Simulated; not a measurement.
# As2Se2Zr2, r2SCAN: a self-consistent calculation at fixed positions

Program: an electronic-structure code (development build), plane waves with its own PAW datasets. The cell is a known structure type with other elements put in, then strained and with its atoms displaced. It was generated, and needn't be a real material.

## Input

Lengths are in Å, energies in eV and positions fractional. Keys for the starting density, mixing and convergence are left out.

```yaml
crystal:
  lattice:
    - [3.840401, -0.01944, 0.110016]
    - [-0.01944, 3.799872, 0.012659]
    - [0.244704, 0.028156, 8.36697]
  atoms:
    - { symbol: As, position: [0.04731, 0.002746, 0.976366] }
    - { symbol: As, position: [0.489293, 0.525672, 0.97304] }
    - { symbol: Se, position: [0.023419, 0.541362, 0.63965] }
    - { symbol: Se, position: [0.473176, 0.976064, 0.35322] }
    - { symbol: Zr, position: [0.026202, 0.593262, 0.272922] }
    - { symbol: Zr, position: [0.51379, 0.910322, 0.767402] }
kpoints:
  mp_grid: { grid: [5, 5, 2], shift: [0.0, 0.0, 0.0] }
magnetization:
  spin_polarized: false
scf:
  occupations: { method: fermi_dirac }
  lower_state_search: "off"
hamiltonian:
  pseudopotentials: { kind: paw }
  xc: r2scan
basis:
  ecutwfc: 500
```

## Result

- Free energy: -29079.2200 eV per cell, -4846.5367 eV per atom (its zero depends on the PAW datasets)
- Energy extrapolated to zero smearing: -29079.1751 eV per cell
- Valence electrons: 86
- k-points at the start of the run: 26
- Spin: not polarised

Electrons near each atom are the smooth valence density's integral over a sphere (radii in Å: As 1.40, Se 1.40, Zr 1.40). The spheres may overlap, only waves up to 11 Å⁻¹ are summed, and the values aren't ionic charges.

| Atom | Electrons |
|---|---|
| As 1 | 14.41 |
| As 2 | 14.55 |
| Se 3 | 15.22 |
| Se 4 | 15.34 |
| Zr 5 | 9.99 |
| Zr 6 | 10.45 |

Long-wave Fourier components of the smooth valence density, as the integral over the cell of the density times exp(-iG·r), in electrons:

| h k l | d, Å | Re | Im |
|---|---|---|---|
| 0 0 1 | 8.356 | 8.74 | 4.15 |
| 0 0 2 | 4.178 | 1.46 | 11.2 |
| 1 0 0 | 3.835 | -0.63 | -8.72 |
| 0 1 0 | 3.800 | 0.63 | 14.9 |
| 1 0 1 | 3.565 | -4.12 | 3.24 |
| 0 1 1 | 3.468 | 0.79 | -8.73 |
| 0 1 -1 | 3.450 | 3.03 | 5.51 |
| 1 0 -1 | 3.412 | -1.26 | -6.07 |
| 1 0 2 | 2.911 | 2.29 | -23.1 |
| 0 1 2 | 2.821 | -1.82 | 14.0 |
| 0 1 -2 | 2.801 | 0.03 | -24.8 |
| 0 0 3 | 2.785 | 35.9 | 9.85 |
| 1 0 -2 | 2.747 | -0.58 | 18.0 |
| 1 -1 0 | 2.714 | -10.9 | -0.73 |

This state isn't known to be the ground state.
